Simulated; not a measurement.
# Cu2KO4, a composed functional: a self-consistent calculation at fixed positions

Program: an electronic-structure code (development build), plane waves with its own PAW datasets. The cell is a crystal's, with a point defect. It was generated, and needn't be a real material.

## Input

Lengths are in Å, energies in eV and positions fractional. Keys for the starting density, mixing and convergence are left out.

```yaml
crystal:
  lattice:
    - [4.346922, 0.010661, -0.067224]
    - [2.159207, -5.851748, -0.08496]
    - [0.083234, -0.047551, -5.690497]
  atoms:
    - { symbol: Cu, position: [0.988167, 0.032085, 0.733527] }
    - { symbol: Cu, position: [0.957918, 0.98611, 0.241024] }
    - { symbol: K, position: [0.712085, 0.587563, 0.240813] }
    - { symbol: O, position: [0.043446, 0.783549, 0.035171] }
    - { symbol: O, position: [0.899988, 0.154306, 0.503168] }
    - { symbol: O, position: [0.891496, 0.185479, 0.069721] }
    - { symbol: O, position: [0.128159, 0.81876, 0.514418] }
kpoints:
  mp_grid: { grid: [5, 3, 3], shift: [0.0, 0.5, 0.0] }
magnetization:
  spin_polarized: false
scf:
  occupations: { method: fermi_dirac }
  lower_state_search: "off"
hamiltonian:
  pseudopotentials: { kind: paw }
  xc: { exchange: { b88: 0.15, slater: 0.85 }, correlation: pbesol }
basis:
  ecutwfc: 420
```

## Result

- Free energy: -16777.0986 eV per cell, -2396.7284 eV per atom (its zero depends on the PAW datasets)
- Energy extrapolated to zero smearing: -16776.9960 eV per cell
- Valence electrons: 71
- k-points at the start of the run: 23
- Spin: not polarised

Electrons near each atom are the smooth valence density's integral over a sphere (radii in Å: Cu 1.40, K 1.40, O 0.95). The spheres may overlap, only waves up to 11 Å⁻¹ are summed, and the values aren't ionic charges.

| Atom | Electrons |
|---|---|
| Cu 1 | 20.31 |
| Cu 2 | 21.42 |
| K 3 | 7.87 |
| O 4 | 5.56 |
| O 5 | 5.90 |
| O 6 | 5.80 |
| O 7 | 5.52 |

Long-wave Fourier components of the smooth valence density, as its integral over the cell times exp(-iG·r), in electrons:

| h k l | d, Å | Re | Im |
|---|---|---|---|
| 0 1 0 | 5.856 | 36.8 | 2.76 |
| 0 0 1 | 5.688 | -0.92 | -10.3 |
| 0 1 1 | 4.116 | 3.44 | 5.05 |
| 1 0 0 | 4.081 | 46.6 | 12.7 |
| 1 1 0 | 4.067 | 45.5 | -0.33 |
| 0 1 -1 | 4.045 | -9.76 | -3.34 |
| 1 1 1 | 3.363 | -2.14 | 3.06 |
| 1 0 1 | 3.352 | 9.36 | 2.04 |
| 1 0 -1 | 3.281 | -9.36 | 2.89 |
| 1 1 -1 | 3.256 | -5.33 | 1.67 |
| 0 2 0 | 2.928 | 17.7 | -9.65 |
| 1 -1 0 | 2.912 | 27.8 | 3.04 |
| 1 2 0 | 2.897 | 27.6 | 3.18 |
| 0 0 2 | 2.844 | -17.3 | -11.2 |

This state isn't known to be the ground state.
